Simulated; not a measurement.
# Ca10Hg6, a composed functional: a self-consistent calculation at fixed positions

Program: an electronic-structure code (development build), plane waves with its own PAW datasets. The cell is a slab in vacuum. It was generated, and needn't be a real material.

## Input

Lengths are in Å, energies in eV and positions fractional. Keys for the starting density, mixing and convergence are left out.

```yaml
crystal:
  lattice:
    - [8.215326, 0.0, 0.0]
    - [4.178172, -8.487517, 0.0]
    - [0.0, 0.0, 23.72227042]
  atoms:
    - { symbol: Ca, position: [0.774735, 0.76587, 0.37906146] }
    - { symbol: Ca, position: [0.263611, 0.825257, 0.42980818] }
    - { symbol: Ca, position: [0.309524, 0.083347, 0.57573734] }
    - { symbol: Ca, position: [0.864145, 0.989396, 0.52889745] }
    - { symbol: Ca, position: [0.61719, 0.44478, 0.43892148] }
    - { symbol: Ca, position: [0.077636, 0.527019, 0.48896646] }
    - { symbol: Ca, position: [0.812653, 0.771108, 0.64168691] }
    - { symbol: Ca, position: [0.325668, 0.698592, 0.58583754] }
    - { symbol: Ca, position: [0.823859, 0.391522, 0.57630963] }
    - { symbol: Ca, position: [0.430958, 0.133744, 0.43617238] }
    - { symbol: Hg, position: [0.245104, 0.500041, 0.35831309] }
    - { symbol: Hg, position: [0.619266, 0.771381, 0.50968395] }
    - { symbol: Hg, position: [0.850891, 0.050621, 0.39239107] }
    - { symbol: Hg, position: [0.15616, 0.456885, 0.61816053] }
    - { symbol: Hg, position: [0.031891, 0.202481, 0.47003287] }
    - { symbol: Hg, position: [0.496625, 0.31037, 0.54618316] }
kpoints:
  mp_grid: { grid: [3, 2, 1], shift: [0.5, 0.0, 0.0] }
magnetization:
  spin_polarized: false
scf:
  occupations: { method: gaussian, width: 0.0135 }
  lower_state_search: "off"
hamiltonian:
  pseudopotentials: { kind: paw }
  xc: { exchange: r2scan, correlation: pbe }
efield:
  axis: 3
  dipole_correction: true
basis:
  ecutwfc: 500
```

## Result

- Free energy: -101172.0358 eV per cell, -6323.2522 eV per atom (its zero depends on the PAW datasets)
- Energy extrapolated to zero smearing: -101172.0357 eV per cell
- Valence electrons: 220
- k-points at the start of the run: 4
- Spin: not polarised

Electrons near each atom are the smooth valence density's integral over a sphere (radii in Å: Ca 1.40, Hg 1.40). The spheres may overlap, only waves up to 11 Å⁻¹ are summed, and the values aren't ionic charges.

| Atom | Electrons |
|---|---|
| Ca 1 | 8.29 |
| Ca 2 | 8.30 |
| Ca 3 | 8.31 |
| Ca 4 | 8.32 |
| Ca 5 | 8.31 |
| Ca 6 | 8.33 |
| Ca 7 | 8.26 |
| Ca 8 | 8.29 |
| Ca 9 | 8.34 |
| Ca 10 | 8.33 |
| Hg 11 | 18.51 |
| Hg 12 | 18.58 |
| Hg 13 | 18.58 |
| Hg 14 | 18.61 |
| Hg 15 | 18.64 |
| Hg 16 | 18.63 |

Long-wave Fourier components of the smooth valence density, as its integral over the cell times exp(-iG·r), in electrons:

| h k l | d, Å | Re | Im |
|---|---|---|---|
| 0 0 1 | 23.722 | -187 | -6.91 |
| 0 0 2 | 11.861 | 107 | 7.68 |
| 0 1 0 | 8.488 | -16.2 | -11.3 |
| 0 1 1 | 7.991 | 8.26 | 2.10 |
| 0 1 -1 | 7.991 | 9.40 | 24.4 |
| 0 0 3 | 7.907 | -23.9 | -1.12 |
| 1 1 0 | 7.419 | -11.8 | 27.3 |
| 1 0 0 | 7.371 | 7.54 | -5.94 |
| 1 1 1 | 7.081 | 15.5 | -31.5 |
| 1 1 -1 | 7.081 | 0.25 | 2.71 |
| 1 0 1 | 7.039 | 0.71 | -1.77 |
| 1 0 -1 | 7.039 | -6.03 | 5.31 |
| 0 1 2 | 6.902 | 6.94 | 4.24 |
| 0 1 -2 | 6.902 | 7.28 | -37.3 |

This state isn't known to be the ground state.
